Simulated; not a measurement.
# Tl3Y3Mg3, r2SCAN: a self-consistent calculation at fixed positions

Program: an electronic-structure code (development build), plane waves with its own PAW datasets. The cell matches entry 7222790 of the Crystallography Open Database, at 0.975 times its volume per atom.

## Input

Lengths are in Å, energies in eV and positions fractional. Keys for the starting density, mixing and convergence are left out.

```yaml
crystal:
  lattice:
    - [3.720477, 6.444055, 0.0]
    - [-3.720477, 6.444055, 0.0]
    - [0.0, 0.0, 4.559258]
  atoms:
    - { symbol: Tl, position: [0.3333, 0.3334, 0.5] }
    - { symbol: Tl, position: [0.6667, 0.6666, 0.5] }
    - { symbol: "Y", position: [0.5712, 0.4288, 0.0] }
    - { symbol: "Y", position: [0.4288, 0.0, 0.0] }
    - { symbol: "Y", position: [0.0, 0.5712, 0.0] }
    - { symbol: Tl, position: [0.0, 0.0, 0.0] }
    - { symbol: Mg, position: [0.2442, 0.7558, 0.5] }
    - { symbol: Mg, position: [0.7558, 0.0, 0.5] }
    - { symbol: Mg, position: [0.0, 0.2442, 0.5] }
kpoints:
  mp_grid: { grid: [3, 3, 4], shift: [0.0, 0.0, 0.5] }
magnetization:
  spin_polarized: false
scf:
  occupations: { method: fermi_dirac }
  lower_state_search: "off"
hamiltonian:
  pseudopotentials: { kind: paw }
  xc: r2scan
basis:
  ecutwfc: 500
```

## Result

- Free energy: -51738.2694 eV per cell, -5748.6966 eV per atom (its zero depends on the PAW datasets)
- Energy extrapolated to zero smearing: -51738.2465 eV per cell
- Valence electrons: 102
- k-points at the start of the run: 8
- Spin: not polarised

Electrons near each atom are the smooth valence density's integral over a sphere (radii in Å: Tl 1.40, Y 1.40, Mg 1.40). The spheres may overlap, only waves up to 11 Å⁻¹ are summed, and the values aren't ionic charges.

| Atom | Electrons |
|---|---|
| Tl 1 | 11.59 |
| Tl 2 | 11.59 |
| Y 3 | 8.78 |
| Y 4 | 8.78 |
| Y 5 | 8.78 |
| Tl 6 | 11.54 |
| Mg 7 | 8.99 |
| Mg 8 | 8.99 |
| Mg 9 | 8.99 |

Long-wave Fourier components of the smooth valence density, as its integral over the cell times exp(-iG·r), in electrons:

| h k l | d, Å | Re | Im |
|---|---|---|---|
| 0 1 0 | 6.444 | 2.39 | 0.00 |
| 1 0 0 | 6.444 | 2.40 | 0.00 |
| 1 1 0 | 6.444 | 2.40 | 0.00 |
| 0 0 1 | 4.559 | -12.1 | 0.00 |
| 0 1 1 | 3.722 | 3.54 | 0.00 |
| 0 1 -1 | 3.722 | 3.54 | 0.00 |
| 1 0 1 | 3.722 | 3.53 | 0.00 |
| 1 0 -1 | 3.722 | 3.53 | 0.00 |
| 1 1 1 | 3.722 | 3.53 | 0.00 |
| 1 1 -1 | 3.722 | 3.53 | 0.00 |
| 1 2 0 | 3.720 | 10.9 | 4.32 |
| 1 -1 0 | 3.720 | 10.9 | 4.32 |
| 2 1 0 | 3.720 | 10.9 | -4.32 |
| 0 2 0 | 3.222 | 5.26 | 0.00 |

This state isn't known to be the ground state.
